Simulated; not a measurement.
# Li2AgAl, ωPBEh: a self-consistent calculation at fixed positions

Program: an electronic-structure code (development build), plane waves with its own PAW datasets. The cell matches entry 1509206 of the Crystallography Open Database, at 1.047 times its volume per atom.

## Input

Lengths are in Å, energies in eV and positions fractional. Keys for the starting density, mixing and convergence are left out.

```yaml
crystal:
  lattice:
    - [0.0, 3.223735, 3.223735]
    - [3.223735, 0.0, 3.223735]
    - [3.223735, 3.223735, 0.0]
  atoms:
    - { symbol: Li, position: [0.5, 0.5, 0.5] }
    - { symbol: Ag, position: [0.75, 0.75, 0.75] }
    - { symbol: Al, position: [0.0, 0.0, 0.0] }
    - { symbol: Li, position: [0.25, 0.25, 0.25] }
kpoints:
  mp_grid: { grid: [3, 3, 3], shift: [0, 0, 0] }
magnetization:
  spin_polarized: false
scf:
  occupations: { method: fermi_dirac, width: 0.0107 }
hamiltonian:
  pseudopotentials: { kind: paw }
  xc: wpbeh
basis:
  ecutwfc: 420
```

## Result

The hybrid ran on the mesh above. Its free energy and density were then corrected to a 5×5×5 mesh, by adding the change that a PBE run showed between the two meshes.

- Free energy: -8540.1346 eV per cell, -2135.0337 eV per atom (its zero depends on the PAW datasets)
- Valence electrons: 28
- k-points at the start of the run: 4
- Spin: not polarised

Electrons near each atom are the smooth valence density's integral over a sphere (radii in Å: Li 1.40, Ag 1.40, Al 1.40). The spheres may overlap, only waves up to 11 Å⁻¹ are summed, and the values aren't ionic charges.

| Atom | Electrons |
|---|---|
| Li 1 | 2.71 |
| Ag 2 | 18.11 |
| Al 3 | 1.90 |
| Li 4 | 2.71 |

Long-wave Fourier components of the smooth valence density, as the integral over the cell of the density times exp(-iG·r), in electrons:

| h k l | d, Å | Re | Im |
|---|---|---|---|
| 0 0 1 | 3.722 | -1.11 | 12.3 |
| 0 1 0 | 3.722 | -1.11 | 12.3 |
| 1 0 0 | 3.722 | -1.11 | 12.3 |
| 1 1 1 | 3.722 | -1.11 | -12.3 |
| 0 1 1 | 3.224 | -12.6 | 0.00 |
| 1 0 1 | 3.224 | -12.6 | 0.00 |
| 1 1 0 | 3.224 | -12.6 | 0.00 |
| 0 1 -1 | 2.280 | 12.9 | 0.00 |
| 1 0 -1 | 2.280 | 12.9 | 0.00 |
| 1 1 2 | 2.280 | 12.9 | 0.00 |
| 1 2 1 | 2.280 | 12.9 | 0.00 |
| 1 -1 0 | 2.280 | 12.9 | 0.00 |
| 2 1 1 | 2.280 | 12.9 | 0.00 |
| 0 1 2 | 1.944 | -1.61 | -6.53 |

This state isn't known to be the ground state.
